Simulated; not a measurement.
# Ge2Nd2Co2, revPBE +U: a self-consistent calculation at fixed positions

Program: an electronic-structure code (development build), plane waves with its own PAW datasets. The cell is a slab in vacuum. It was generated, and needn't be a real material.

## Input

Lengths are in Å, energies in eV and positions fractional. Keys for the starting density, mixing and convergence are left out.

```yaml
crystal:
  lattice:
    - [4.037242, 0.0, 0.0]
    - [-0.056659, 4.115705, 0.0]
    - [0.0, 0.0, 17.828276]
  atoms:
    - { symbol: Ge, position: [0.960453, 0.517177, 0.269041] }
    - { symbol: Ge, position: [0.50813, 0.039178, 0.037558] }
    - { symbol: Nd, position: [0.985304, 0.491698, 0.073663], spin: 3.0 }
    - { symbol: Nd, position: [0.52449, 0.005851, 0.228331], spin: 3.0 }
    - { symbol: Co, position: [0.976775, 0.000701, 0.328972], spin: -3.0 }
    - { symbol: Co, position: [0.512686, 0.443254, 0.336881], spin: -3.0 }
kpoints:
  mp_grid: { grid: [5, 5, 1], shift: [0.0, 0.5, 0.0] }
magnetization:
  spin_polarized: true
scf:
  occupations: { method: fermi_dirac }
hamiltonian:
  pseudopotentials: { kind: paw }
  xc: revpbe
  hubbard:
    projectors: all-electron-ortho-atomic
    sites:
      - { species: Co, l: d, u_eff: 5.79 }
      - { species: Nd, l: f, u_eff: 2.38 }
basis:
  ecutwfc: 420
```

## Result

- Free energy: -33526.7996 eV per cell, -5587.7999 eV per atom (its zero depends on the PAW datasets)
- Energy extrapolated to zero smearing: -33526.7183 eV per cell
- Valence electrons: 90
- k-points at the start of the run: 13
- Spin: collinear
- Total spin moment of the cell: about 3.0 μB

Electrons near each atom are the smooth valence density's integral over a sphere (radii in Å: Ge 1.40, Nd 1.40, Co 1.39). The spheres may overlap, only waves up to 11 Å⁻¹ are summed, and the values aren't ionic charges. The spin moments are the program's own, from other spheres that don't overlap.

| Atom | Electrons | Spin moment, μB |
|---|---|---|
| Ge 1 | 13.57 | 0.00 |
| Ge 2 | 12.89 | 0.03 |
| Nd 3 | 11.52 | 3.10 |
| Nd 4 | 11.74 | 3.05 |
| Co 5 | 16.65 | -1.79 |
| Co 6 | 16.56 | -1.79 |

Long-wave Fourier components of the smooth valence density, as the integral over the cell of the density times exp(-iG·r), in electrons:

| h k l | d, Å | Re | Im |
|---|---|---|---|
| 0 0 1 | 17.828 | 9.10 | -65.7 |
| 0 0 2 | 8.914 | -22.1 | 11.8 |
| 0 0 3 | 5.943 | 42.6 | 3.20 |
| 0 0 4 | 4.457 | 8.49 | -44.6 |
| 0 1 0 | 4.116 | 0.84 | -7.41 |
| 1 0 0 | 4.037 | -0.54 | 8.78 |
| 0 1 1 | 4.010 | 1.17 | 1.83 |
| 0 1 -1 | 4.010 | 9.71 | -3.24 |
| 1 0 1 | 3.937 | 2.37 | -4.12 |
| 1 0 -1 | 3.937 | -12.3 | 3.23 |
| 0 1 2 | 3.737 | 7.82 | -4.06 |
| 0 1 -2 | 3.737 | 3.04 | 1.68 |
| 1 0 2 | 3.677 | -10.4 | -2.17 |
| 1 0 -2 | 3.677 | -6.20 | -6.78 |

A later search on this cell and these settings reached a lower state, so the state above isn't the ground state. An open f shell has many self-consistent states, and a run often ends in a higher one.
